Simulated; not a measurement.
# B4CO, a composed functional: a self-consistent calculation at fixed positions

Program: an electronic-structure code (development build), plane waves with its own PAW datasets. The system is an isolated atom, molecule or cluster in a periodic box.

## Input

Lengths are in Å, energies in eV and positions fractional. Keys for the starting density, mixing and convergence are left out.

```yaml
crystal:
  lattice:
    - [15.825024, 0.0, 0.0]
    - [0.0, 15.825024, 0.0]
    - [0.0, 0.0, 15.825024]
  atoms:
    - { symbol: B, position: [0.5, 0.5, 0.403849053] }
    - { symbol: B, position: [0.499965294, 0.600689225, 0.372444151] }
    - { symbol: B, position: [0.412783281, 0.449685444, 0.372444151] }
    - { symbol: B, position: [0.587147306, 0.449685444, 0.372444151] }
    - { symbol: C, position: [0.5, 0.5, 0.5] }
    - { symbol: O, position: [0.5, 0.5, 0.567862923] }
kpoints:
  mp_grid: { grid: [1, 1, 1], shift: [0.0, 0.0, 0.0] }
magnetization:
  spin_polarized: false
scf:
  occupations: { method: fermi_dirac, width: 0.0641 }
  lower_state_search: "off"
hamiltonian:
  pseudopotentials: { kind: paw }
  xc: { exchange: r2scan, correlation: pbesol }
basis:
  ecutwfc: 500
```

## Result

- Free energy: -1435.7737 eV per cell, -239.2956 eV per atom (its zero depends on the PAW datasets)
- Energy extrapolated to zero smearing: -1435.7737 eV per cell
- Valence electrons: 22
- k-points at the start of the run: 1
- Spin: not polarised

Electrons near each atom are the smooth valence density's integral over a sphere (radii in Å: B 1.15, C 1.06, O 0.95). The spheres may overlap, only waves up to 11 Å⁻¹ are summed, and the values aren't ionic charges.

| Atom | Electrons |
|---|---|
| B 1 | 3.95 |
| B 2 | 2.28 |
| B 3 | 2.28 |
| B 4 | 2.28 |
| C 5 | 5.37 |
| O 6 | 6.16 |

Long-wave Fourier components of the smooth valence density, as its integral over the cell times exp(-iG·r), in electrons:

| h k l | d, Å | Re | Im |
|---|---|---|---|
| 0 0 1 | 15.825 | -17.7 | -5.62 |
| 0 1 0 | 15.825 | -20.5 | -0.12 |
| 1 0 0 | 15.825 | -20.5 | 0.00 |
| 0 1 1 | 11.190 | 16.5 | 4.77 |
| 0 1 -1 | 11.190 | 16.7 | -4.62 |
| 1 0 1 | 11.190 | 16.6 | 4.70 |
| 1 0 -1 | 11.190 | 16.6 | -4.69 |
| 1 1 0 | 11.190 | 19.1 | -0.22 |
| 1 -1 0 | 11.190 | 19.1 | 0.22 |
| 1 1 1 | 9.137 | -15.8 | -3.72 |
| 1 1 -1 | 9.137 | -15.5 | 4.01 |
| 1 -1 1 | 9.137 | -15.5 | -4.01 |
| 1 -1 -1 | 9.137 | -15.8 | 3.72 |
| 0 0 2 | 7.912 | 7.81 | 6.31 |

This state isn't known to be the ground state.
